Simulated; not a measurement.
# Sn4La2Cu2, ωPBEh: a self-consistent calculation at fixed positions

Program: an electronic-structure code (development build), plane waves with its own PAW datasets. The cell is a known structure type with other elements put in, at an estimated volume. It was generated, and needn't be a real material.

## Input

Lengths are in Å, energies in eV and positions fractional. Keys for the starting density, mixing and convergence are left out.

```yaml
crystal:
  lattice:
    - [4.644135, 0.0, 0.0]
    - [2.322068, -9.933571, 0.0]
    - [0.0, 0.0, -4.593324]
  atoms:
    - { symbol: Sn, position: [0.042, 0.916, 0.75] }
    - { symbol: Sn, position: [0.958, 0.084, 0.25] }
    - { symbol: La, position: [0.391, 0.218, 0.75] }
    - { symbol: La, position: [0.609, 0.782, 0.25] }
    - { symbol: Sn, position: [0.751, 0.498, 0.75] }
    - { symbol: Sn, position: [0.249, 0.502, 0.25] }
    - { symbol: Cu, position: [0.174, 0.652, 0.75] }
    - { symbol: Cu, position: [0.826, 0.348, 0.25] }
kpoints:
  mp_grid: { grid: [3, 1, 3], shift: [0, 0, 0] }
magnetization:
  spin_polarized: false
scf:
  occupations: { method: methfessel_paxton, width: 0.2493 }
hamiltonian:
  pseudopotentials: { kind: paw }
  xc: wpbeh
basis:
  ecutwfc: 420
```

## Result

The hybrid ran on the mesh above. Its free energy and density were then corrected to a 4×2×4 mesh, by adding the change that a PBE run showed between the two meshes.

- Free energy: -49854.5913 eV per cell, -6231.8239 eV per atom (its zero depends on the PAW datasets)
- Valence electrons: 116
- k-points at the start of the run: 4
- Spin: not polarised

Electrons near each atom are the smooth valence density's integral over a sphere (radii in Å: Sn 1.40, La 1.40, Cu 1.40). The spheres may overlap, only waves up to 11 Å⁻¹ are summed, and the values aren't ionic charges.

| Atom | Electrons |
|---|---|
| Sn 1 | 12.32 |
| Sn 2 | 12.32 |
| La 3 | 8.04 |
| La 4 | 8.04 |
| Sn 5 | 12.27 |
| Sn 6 | 12.27 |
| Cu 7 | 18.51 |
| Cu 8 | 18.51 |

Long-wave Fourier components of the smooth valence density, as its integral over the cell times exp(-iG·r), in electrons:

| h k l | d, Å | Re | Im |
|---|---|---|---|
| 0 1 0 | 9.934 | -21.0 | 0.00 |
| 0 2 0 | 4.967 | 8.76 | 0.00 |
| 1 0 0 | 4.522 | 25.9 | 0.00 |
| 1 1 0 | 4.522 | 25.9 | 0.00 |
| 0 1 1 | 4.169 | -25.1 | 0.00 |
| 0 1 -1 | 4.169 | 25.1 | 0.00 |
| 1 2 0 | 3.802 | -13.4 | 0.00 |
| 1 -1 0 | 3.802 | -13.4 | 0.00 |
| 0 2 1 | 3.372 | 16.4 | 0.00 |
| 0 2 -1 | 3.372 | -16.4 | 0.00 |
| 0 3 0 | 3.311 | 6.43 | 0.00 |
| 1 1 1 | 3.223 | -19.4 | 0.00 |
| 1 1 -1 | 3.223 | 19.4 | 0.00 |
| 1 0 1 | 3.223 | 19.4 | 0.00 |

This state isn't known to be the ground state.
